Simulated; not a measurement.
# Ho2B2O4, PBE: a self-consistent calculation at fixed positions

Program: an electronic-structure code (development build), plane waves with its own PAW datasets. The cell is a known structure type with other elements put in, then strained and with its atoms displaced. It was generated, and needn't be a real material.

## Input

Lengths are in Å, energies in eV and positions fractional. Keys for the starting density, mixing and convergence are left out.

```yaml
crystal:
  lattice:
    - [3.623922, -0.09283, -0.140149]
    - [1.947467, -5.471766, -0.132054]
    - [0.204525, -0.061963, -5.264944]
  atoms:
    - { symbol: Ho, position: [0.324098, 0.401605, 0.73185] }
    - { symbol: Ho, position: [0.651019, 0.669303, 0.264017] }
    - { symbol: B, position: [0.002112, 0.044679, 0.755234] }
    - { symbol: B, position: [0.020343, 0.950119, 0.241385] }
    - { symbol: O, position: [0.149641, 0.751683, 0.014201] }
    - { symbol: O, position: [0.880865, 0.255872, 0.491444] }
    - { symbol: O, position: [0.858422, 0.228383, 0.998291] }
    - { symbol: O, position: [0.103979, 0.729965, 0.505547] }
kpoints:
  mp_grid: { grid: [5, 4, 4], shift: [0.0, 0.0, 0.0] }
magnetization:
  spin_polarized: false
scf:
  occupations: { method: fermi_dirac }
  lower_state_search: "off"
hamiltonian:
  pseudopotentials: { kind: paw }
  xc: pbe
basis:
  ecutwfc: 420
```

## Result

- Free energy: -25215.2550 eV per cell, -3151.9069 eV per atom (its zero depends on the PAW datasets)
- Energy extrapolated to zero smearing: -25214.6654 eV per cell
- Valence electrons: 72
- k-points at the start of the run: 42
- Spin: not polarised

Electrons near each atom are the smooth valence density's integral over a sphere (radii in Å: Ho 1.40, B 1.15, O 0.95). The spheres may overlap, only waves up to 11 Å⁻¹ are summed, and the values aren't ionic charges.

| Atom | Electrons |
|---|---|
| Ho 1 | 19.22 |
| Ho 2 | 19.34 |
| B 3 | 2.63 |
| B 4 | 2.83 |
| O 5 | 5.71 |
| O 6 | 5.61 |
| O 7 | 5.63 |
| O 8 | 5.70 |

Long-wave Fourier components of the smooth valence density, as its integral over the cell times exp(-iG·r), in electrons:

| h k l | d, Å | Re | Im |
|---|---|---|---|
| 0 1 0 | 5.419 | -18.9 | 5.35 |
| 0 0 1 | 5.252 | -3.47 | -0.65 |
| 0 1 1 | 3.810 | 27.5 | -5.24 |
| 0 1 -1 | 3.734 | -19.7 | 4.99 |
| 1 1 0 | 3.479 | 7.77 | 1.92 |
| 1 0 0 | 3.378 | 0.63 | -1.31 |
| 1 1 1 | 3.014 | -22.2 | 2.68 |
| 1 0 1 | 2.929 | 22.6 | 1.51 |
| 1 1 -1 | 2.799 | 27.0 | -3.79 |
| 1 0 -1 | 2.760 | -21.5 | -1.54 |
| 0 2 0 | 2.710 | -17.3 | -0.45 |
| 0 0 2 | 2.626 | -10.1 | -1.16 |
| 1 2 0 | 2.620 | 11.5 | -9.46 |
| 1 -1 0 | 2.494 | 12.3 | 7.12 |

This state isn't known to be the ground state.
